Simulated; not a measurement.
# Ge2BLi4, a composed functional: a self-consistent calculation at fixed positions

Program: an electronic-structure code (development build), plane waves with its own PAW datasets. The cell matches entry 2020535 of the Crystallography Open Database, at 1.013 times its volume per atom.

## Input

Lengths are in Å, energies in eV and positions fractional. Keys for the starting density, mixing and convergence are left out.

```yaml
crystal:
  lattice:
    - [4.480024, 0.0, 0.0]
    - [-2.240012, 3.879821, 0.0]
    - [-2.240012, 1.293274, 6.133574]
  atoms:
    - { symbol: Ge, position: [0.40695, 0.59305, 0.22085] }
    - { symbol: Ge, position: [0.26645, 0.73355, 0.79935] }
    - { symbol: B, position: [0.1244, 0.8756, 0.3732] }
    - { symbol: Li, position: [0.836, 0.164, 0.508] }
    - { symbol: Li, position: [0.7006, 0.2994, 0.1018] }
    - { symbol: Li, position: [0.9967, 0.0033, 0.9901] }
    - { symbol: Li, position: [0.541, 0.459, 0.623] }
kpoints:
  mp_grid: { grid: [5, 5, 3], shift: [0.0, 0.0, 0.0] }
magnetization:
  spin_polarized: false
scf:
  occupations: { method: tetrahedron }
  lower_state_search: "off"
hamiltonian:
  pseudopotentials: { kind: paw }
  xc: { exchange: r2scan, correlation: pbesol }
basis:
  ecutwfc: 500
```

## Result

- Free energy: -9594.7467 eV per cell, -1370.6781 eV per atom (its zero depends on the PAW datasets)
- Valence electrons: 43
- k-points at the start of the run: 24
- Spin: not polarised

Electrons near each atom are the smooth valence density's integral over a sphere (radii in Å: Ge 1.40, B 1.15, Li 1.40). The spheres may overlap, only waves up to 11 Å⁻¹ are summed, and the values aren't ionic charges.

| Atom | Electrons |
|---|---|
| Ge 1 | 12.90 |
| Ge 2 | 12.90 |
| B 3 | 2.23 |
| Li 4 | 2.58 |
| Li 5 | 2.68 |
| Li 6 | 2.75 |
| Li 7 | 2.72 |

Long-wave Fourier components of the smooth valence density, as its integral over the cell times exp(-iG·r), in electrons:

| h k l | d, Å | Re | Im |
|---|---|---|---|
| 0 0 1 | 6.134 | 4.66 | -1.50 |
| 0 1 0 | 3.796 | -8.42 | 13.9 |
| 1 -1 -1 | 3.796 | -8.42 | 13.9 |
| 1 0 0 | 3.796 | -8.42 | -13.9 |
| 1 -1 0 | 3.575 | -5.00 | 9.92 |
| 0 1 1 | 3.575 | -5.01 | 9.92 |
| 1 0 -1 | 3.575 | -5.01 | -9.92 |
| 0 0 2 | 3.067 | -13.1 | 0.11 |
| 0 1 -1 | 2.966 | 3.20 | -1.83 |
| 1 0 1 | 2.966 | 3.20 | 1.83 |
| 1 -1 -2 | 2.966 | 3.19 | -1.83 |
| 1 -1 1 | 2.670 | 3.86 | -8.73 |
| 0 1 2 | 2.670 | 3.86 | -8.75 |
| 1 0 -2 | 2.670 | 3.86 | 8.75 |

This state isn't known to be the ground state.
